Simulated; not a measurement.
# SiCa3O, PBE: a self-consistent calculation at fixed positions

Program: an electronic-structure code (development build), plane waves with its own PAW datasets. The cell is a known structure type with other elements put in, then strained and with its atoms displaced. It was generated, and needn't be a real material.

## Input

Lengths are in Å, energies in eV and positions fractional. Keys for the starting density, mixing and convergence are left out.

```yaml
crystal:
  lattice:
    - [4.726047, 0.026884, -0.016871]
    - [0.026884, 4.587326, 0.026198]
    - [-0.016871, 0.026198, 4.613945]
  atoms:
    - { symbol: Si, position: [0.497303, 0.510584, 0.465771] }
    - { symbol: Ca, position: [0.482526, 0.967821, 0.998647] }
    - { symbol: Ca, position: [0.008165, 0.493322, 0.99061] }
    - { symbol: Ca, position: [0.010143, 0.985742, 0.501137] }
    - { symbol: O, position: [0.97494, 0.993452, 0.981631] }
kpoints:
  mp_grid: { grid: [4, 4, 4], shift: [0.5, 0.5, 0.5] }
magnetization:
  spin_polarized: false
scf:
  occupations: { method: fermi_dirac }
  lower_state_search: "off"
hamiltonian:
  pseudopotentials: { kind: paw }
  xc: pbe
basis:
  ecutwfc: 420
```

## Result

- Free energy: -6658.4994 eV per cell, -1331.6999 eV per atom (its zero depends on the PAW datasets)
- Energy extrapolated to zero smearing: -6658.4992 eV per cell
- Valence electrons: 40
- k-points at the start of the run: 32
- Spin: not polarised

Electrons near each atom are the smooth valence density's integral over a sphere (radii in Å: Si 1.40, Ca 1.40, O 0.95). The spheres may overlap, only waves up to 11 Å⁻¹ are summed, and the values aren't ionic charges.

| Atom | Electrons |
|---|---|
| Si 1 | 3.14 |
| Ca 2 | 8.59 |
| Ca 3 | 8.62 |
| Ca 4 | 8.62 |
| O 5 | 5.72 |

Long-wave Fourier components of the smooth valence density, as its integral over the cell times exp(-iG·r), in electrons:

| h k l | d, Å | Re | Im |
|---|---|---|---|
| 1 0 0 | 4.726 | 10.3 | -0.89 |
| 0 0 1 | 4.614 | 10.3 | 0.63 |
| 0 1 0 | 4.587 | 10.1 | 2.25 |
| 1 0 -1 | 3.313 | 0.17 | -1.02 |
| 1 1 0 | 3.311 | 0.39 | -0.76 |
| 1 0 1 | 3.289 | 0.00 | 1.41 |
| 1 -1 0 | 3.272 | 0.09 | 0.90 |
| 0 1 1 | 3.272 | 0.00 | 1.11 |
| 0 1 -1 | 3.234 | -0.05 | -0.09 |
| 1 1 1 | 2.694 | -11.7 | -0.76 |
| 1 -1 -1 | 2.686 | -11.6 | 2.10 |
| 1 1 -1 | 2.686 | -11.4 | -0.81 |
| 1 -1 1 | 2.653 | -11.5 | 2.16 |
| 2 0 0 | 2.363 | 17.2 | 1.15 |

This state isn't known to be the ground state.
